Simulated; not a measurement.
# Os2, PBE: a self-consistent calculation at fixed positions

Program: an electronic-structure code (development build), plane waves with its own PAW datasets. The system is an isolated atom, molecule or cluster in a periodic box.

## Input

Lengths are in Å, energies in eV and positions fractional. Keys for the starting density, mixing and convergence are left out.

```yaml
crystal:
  lattice:
    - [10.478506, 0.0, 0.0]
    - [0.0, 13.146963, 0.0]
    - [0.0, 0.0, 12.983431]
  atoms:
    - { symbol: Os, position: [0.153803, 0.519439, 0.609636] }
    - { symbol: Os, position: [0.995783, 0.636707, 0.792964] }
kpoints:
  mp_grid: { grid: [1, 1, 1], shift: [0.0, 0.0, 0.0] }
magnetization:
  spin_polarized: false
scf:
  occupations: { method: fermi_dirac, width: 0.0423 }
  lower_state_search: "off"
hamiltonian:
  pseudopotentials: { kind: paw }
  xc: pbe
basis:
  ecutwfc: 420
```

## Result

- Free energy: -22750.3636 eV per cell, -11375.1818 eV per atom (its zero depends on the PAW datasets)
- Energy extrapolated to zero smearing: -22750.2121 eV per cell
- Valence electrons: 32
- k-points at the start of the run: 1
- Spin: not polarised

Electrons near each atom are the smooth valence density's integral over a sphere (radii in Å: Os 1.40). The spheres may overlap, only waves up to 11 Å⁻¹ are summed, and the values aren't ionic charges.

| Atom | Electrons |
|---|---|
| Os 1 | 14.08 |
| Os 2 | 14.08 |

Long-wave Fourier components of the smooth valence density, as its integral over the cell times exp(-iG·r), in electrons:

| h k l | d, Å | Re | Im |
|---|---|---|---|
| 0 1 0 | 13.147 | -25.4 | 13.6 |
| 0 0 1 | 12.983 | -7.83 | 24.8 |
| 1 0 0 | 10.479 | 23.8 | -12.1 |
| 0 1 1 | 9.238 | -3.25 | -17.4 |
| 0 1 -1 | 9.238 | 20.8 | 20.4 |
| 1 1 0 | 8.194 | -16.6 | 23.7 |
| 1 -1 0 | 8.194 | -19.2 | -0.40 |
| 1 0 1 | 8.154 | 4.74 | 28.7 |
| 1 0 -1 | 8.154 | -9.99 | -10.2 |
| 1 1 1 | 6.929 | -15.5 | -20.2 |
| 1 1 -1 | 6.929 | 20.6 | 6.48 |
| 1 -1 1 | 6.929 | 8.67 | -25.6 |
| 1 -1 -1 | 6.929 | 1.14 | 3.87 |
| 0 2 0 | 6.574 | 11.5 | -17.2 |

This state isn't known to be the ground state.
